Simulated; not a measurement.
# Sr4Rh4Ba2, PBE: a self-consistent calculation at fixed positions

Program: an electronic-structure code (development build), plane waves with its own PAW datasets. The cell is a known structure type with other elements put in, at an estimated volume. It was generated, and needn't be a real material.

## Input

Lengths are in Å, energies in eV and positions fractional. Keys for the starting density, mixing and convergence are left out.

```yaml
crystal:
  lattice:
    - [-5.57377, 0.0, 3.234547]
    - [5.57377, 0.0, 3.234547]
    - [0.0, 8.339595, 3.234547]
  atoms:
    - { symbol: Sr, position: [0.30638, 0.6416, 0.09872] }
    - { symbol: Sr, position: [0.74032, 0.4051, 0.90128] }
    - { symbol: Sr, position: [0.3916, 0.55638, 0.59872] }
    - { symbol: Sr, position: [0.1551, 0.99032, 0.40128] }
    - { symbol: Rh, position: [0.74642, 0.069, 0.24458] }
    - { symbol: Rh, position: [0.31358, 0.991, 0.75542] }
    - { symbol: Rh, position: [0.819, 0.99642, 0.74458] }
    - { symbol: Rh, position: [0.741, 0.56358, 0.25542] }
    - { symbol: Ba, position: [0.0, 0.0, 0.0] }
    - { symbol: Ba, position: [0.75, 0.25, 0.5] }
kpoints:
  mp_grid: { grid: [4, 4, 2], shift: [0.0, 0.0, 0.5] }
magnetization:
  spin_polarized: false
scf:
  occupations: { method: fermi_dirac, width: 0.0434 }
  lower_state_search: "off"
hamiltonian:
  pseudopotentials: { kind: paw }
  xc: pbe
basis:
  ecutwfc: 420
```

## Result

- Free energy: -51687.8751 eV per cell, -5168.7875 eV per atom (its zero depends on the PAW datasets)
- Energy extrapolated to zero smearing: -51687.8563 eV per cell
- Valence electrons: 128
- k-points at the start of the run: 10
- Spin: not polarised

Electrons near each atom are the smooth valence density's integral over a sphere (radii in Å: Sr 1.40, Rh 1.40, Ba 1.40). The spheres may overlap, only waves up to 11 Å⁻¹ are summed, and the values aren't ionic charges.

| Atom | Electrons |
|---|---|
| Sr 1 | 8.01 |
| Sr 2 | 8.01 |
| Sr 3 | 8.01 |
| Sr 4 | 8.01 |
| Rh 5 | 16.16 |
| Rh 6 | 16.16 |
| Rh 7 | 16.16 |
| Rh 8 | 16.16 |
| Ba 9 | 7.69 |
| Ba 10 | 7.69 |

Long-wave Fourier components of the smooth valence density, as its integral over the cell times exp(-iG·r), in electrons:

| h k l | d, Å | Re | Im |
|---|---|---|---|
| 0 1 0 | 5.305 | 25.7 | -1.47 |
| 0 1 1 | 5.305 | 1.47 | 25.7 |
| 1 0 0 | 5.305 | 1.47 | 25.7 |
| 1 0 1 | 5.305 | 25.7 | -1.47 |
| 1 -1 1 | 4.634 | -0.04 | 0.00 |
| 1 -1 -1 | 4.634 | -0.04 | 0.00 |
| 0 0 2 | 4.170 | -34.3 | 0.00 |
| 0 1 -1 | 3.944 | -3.79 | -14.8 |
| 0 1 2 | 3.944 | -14.8 | 3.79 |
| 1 0 2 | 3.944 | -3.79 | -14.8 |
| 1 0 -1 | 3.944 | -14.8 | 3.79 |
| 1 -1 2 | 3.339 | 19.8 | 0.00 |
| 1 -1 -2 | 3.339 | -19.8 | 0.00 |
| 1 -2 0 | 3.164 | -3.09 | 3.04 |

This state isn't known to be the ground state.
